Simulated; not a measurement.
# Ga5P2Cl2Ge, a composed functional: a self-consistent calculation at fixed positions

Program: an electronic-structure code (development build), plane waves with its own PAW datasets. The cell is a crystal's, with a point defect. It was generated, and needn't be a real material.

## Input

Lengths are in Å, energies in eV and positions fractional. Keys for the starting density, mixing and convergence are left out.

```yaml
crystal:
  lattice:
    - [-0.025696, 6.705032, 0.006669]
    - [4.135085, -3.362939, 4.382882]
    - [4.005179, 3.333365, -4.291232]
  atoms:
    - { symbol: Ga, position: [0.50705, 0.305677, 0.301652] }
    - { symbol: Ga, position: [0.501071, 0.692, 0.690285] }
    - { symbol: P, position: [0.337313, 0.343022, 0.662798] }
    - { symbol: P, position: [0.652415, 0.666642, 0.346292] }
    - { symbol: Cl, position: [0.004401, 0.733097, 0.727795] }
    - { symbol: Cl, position: [0.995535, 0.250271, 0.264829] }
    - { symbol: Ge, position: [0.46674, 0.220494, 0.774226] }
    - { symbol: Ga, position: [0.988645, 0.22919, 0.78318] }
    - { symbol: Ga, position: [0.539662, 0.777299, 0.216086] }
    - { symbol: Ga, position: [0.024103, 0.77688, 0.217567] }
kpoints:
  mp_grid: { grid: [2, 2, 2], shift: [0, 0, 0] }
magnetization:
  spin_polarized: false
scf:
  occupations: { method: fermi_dirac }
hamiltonian:
  pseudopotentials: { kind: paw }
  xc:
    exchange: pbe
    correlation: pbe
    exx: { coeff: 0.102, omega: 0.305 }
basis:
  ecutwfc: 420
```

## Result

The hybrid ran on the mesh above. Its free energy and density were then corrected to a 4×3×3 mesh, by adding the change that a PBE run showed between the two meshes.

- Free energy: -26871.4966 eV per cell, -2687.1497 eV per atom (its zero depends on the PAW datasets)
- Valence electrons: 103
- k-points at the start of the run: 8
- Spin: not polarised

Electrons near each atom are the smooth valence density's integral over a sphere (radii in Å: Ga 1.40, P 1.39, Cl 1.28, Ge 1.40). The spheres may overlap, only waves up to 11 Å⁻¹ are summed, and the values aren't ionic charges.

| Atom | Electrons |
|---|---|
| Ga 1 | 12.26 |
| Ga 2 | 12.47 |
| P 3 | 6.20 |
| P 4 | 6.06 |
| Cl 5 | 6.10 |
| Cl 6 | 6.10 |
| Ge 7 | 13.00 |
| Ga 8 | 12.26 |
| Ga 9 | 12.23 |
| Ga 10 | 12.06 |

Long-wave Fourier components of the smooth valence density, as its integral over the cell times exp(-iG·r), in electrons:

| h k l | d, Å | Re | Im |
|---|---|---|---|
| 0 1 0 | 6.007 | -5.03 | -0.83 |
| 0 0 1 | 5.869 | -4.33 | 0.84 |
| 1 0 0 | 5.311 | -15.6 | -0.18 |
| 1 -1 1 | 5.301 | -13.7 | 0.21 |
| 1 -1 0 | 5.194 | 15.5 | -0.60 |
| 1 0 1 | 5.156 | 17.2 | -0.88 |
| 0 1 -1 | 4.340 | -11.5 | 0.49 |
| 0 1 1 | 4.069 | 22.8 | -1.23 |
| 2 -1 1 | 3.352 | -6.28 | 0.88 |
| 1 -2 1 | 3.352 | 2.94 | 0.42 |
| 1 1 0 | 3.347 | 1.99 | 0.27 |
| 1 0 -1 | 3.309 | 1.31 | 0.35 |
| 1 -1 2 | 3.294 | 1.32 | 1.19 |
| 1 -2 0 | 3.260 | 5.17 | -0.68 |

This state isn't known to be the ground state.
